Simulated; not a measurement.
# GdB2Ni3, PBE +U: a self-consistent calculation at fixed positions

Program: an electronic-structure code (development build), plane waves with its own PAW datasets. The cell is a known structure type with other elements put in, at an estimated volume. It was generated, and needn't be a real material.

## Input

Lengths are in Å, energies in eV and positions fractional. Keys for the starting density, mixing and convergence are left out.

```yaml
crystal:
  lattice:
    - [2.498883, 4.32819, 0.0]
    - [-2.498883, 4.32819, 0.0]
    - [0.0, 0.0, 2.993341]
  atoms:
    - { symbol: Gd, position: [0.0, 0.0, 0.0] }
    - { symbol: B, position: [0.3333, 0.3334, 0.0] }
    - { symbol: B, position: [0.6666, 0.6667, 0.0] }
    - { symbol: Ni, position: [0.5, 0.5, 0.5] }
    - { symbol: Ni, position: [0.5, 0.0, 0.5] }
    - { symbol: Ni, position: [0.0, 0.5, 0.5] }
kpoints:
  mp_grid: { grid: [4, 4, 6], shift: [0.0, 0.0, 0.0] }
magnetization:
  spin_polarized: false
scf:
  occupations: { method: methfessel_paxton, width: 0.0414 }
hamiltonian:
  pseudopotentials: { kind: paw }
  xc: pbe
  hubbard:
    projectors: all-electron-ortho-atomic
    sites:
      - { species: Gd, l: f, u_eff: 5.24 }
      - { species: Ni, l: d, u_eff: 2.15 }
basis:
  ecutwfc: 420
```

## Result

- Free energy: -27153.3431 eV per cell, -4525.5572 eV per atom (its zero depends on the PAW datasets)
- Energy extrapolated to zero smearing: -27153.3426 eV per cell
- Valence electrons: 78
- k-points at the start of the run: 52 (the crystal's symmetry wasn't imposed)
- Spin: not polarised

Electrons near each atom are the smooth valence density's integral over a sphere (radii in Å: Gd 1.40, B 1.15, Ni 1.38). The spheres may overlap, only waves up to 11 Å⁻¹ are summed, and the values aren't ionic charges.

| Atom | Electrons |
|---|---|
| Gd 1 | 16.05 |
| B 2 | 2.98 |
| B 3 | 2.98 |
| Ni 4 | 18.41 |
| Ni 5 | 18.41 |
| Ni 6 | 18.41 |

Eigenvalues of the Hubbard occupation matrices (for one spin):

- Gd 1 4f: 0.00 0.00 0.01 0.96 0.96 0.97 0.97
- Ni 4 3d: 0.81 0.85 0.88 0.92 0.94
- Ni 5 3d: 0.81 0.85 0.88 0.92 0.94
- Ni 6 3d: 0.81 0.85 0.88 0.92 0.94

Long-wave Fourier components of the smooth valence density, as its integral over the cell times exp(-iG·r), in electrons:

| h k l | d, Å | Re | Im |
|---|---|---|---|
| 0 1 0 | 4.328 | -4.11 | 0.00 |
| 1 0 0 | 4.328 | -4.11 | 0.00 |
| 1 1 0 | 4.328 | -4.11 | 0.00 |
| 0 0 1 | 2.993 | -27.4 | 0.00 |
| 1 -1 0 | 2.499 | -1.60 | 0.00 |
| 1 2 0 | 2.499 | -1.60 | 0.00 |
| 2 1 0 | 2.499 | -1.60 | 0.00 |
| 0 1 1 | 2.462 | 20.1 | 0.00 |
| 0 1 -1 | 2.462 | 20.1 | 0.00 |
| 1 0 1 | 2.462 | 20.1 | 0.00 |
| 1 0 -1 | 2.462 | 20.1 | 0.00 |
| 1 1 1 | 2.462 | 20.1 | 0.00 |
| 1 1 -1 | 2.462 | 20.1 | 0.00 |
| 0 2 0 | 2.164 | 40.3 | 0.00 |

This state isn't known to be the ground state.
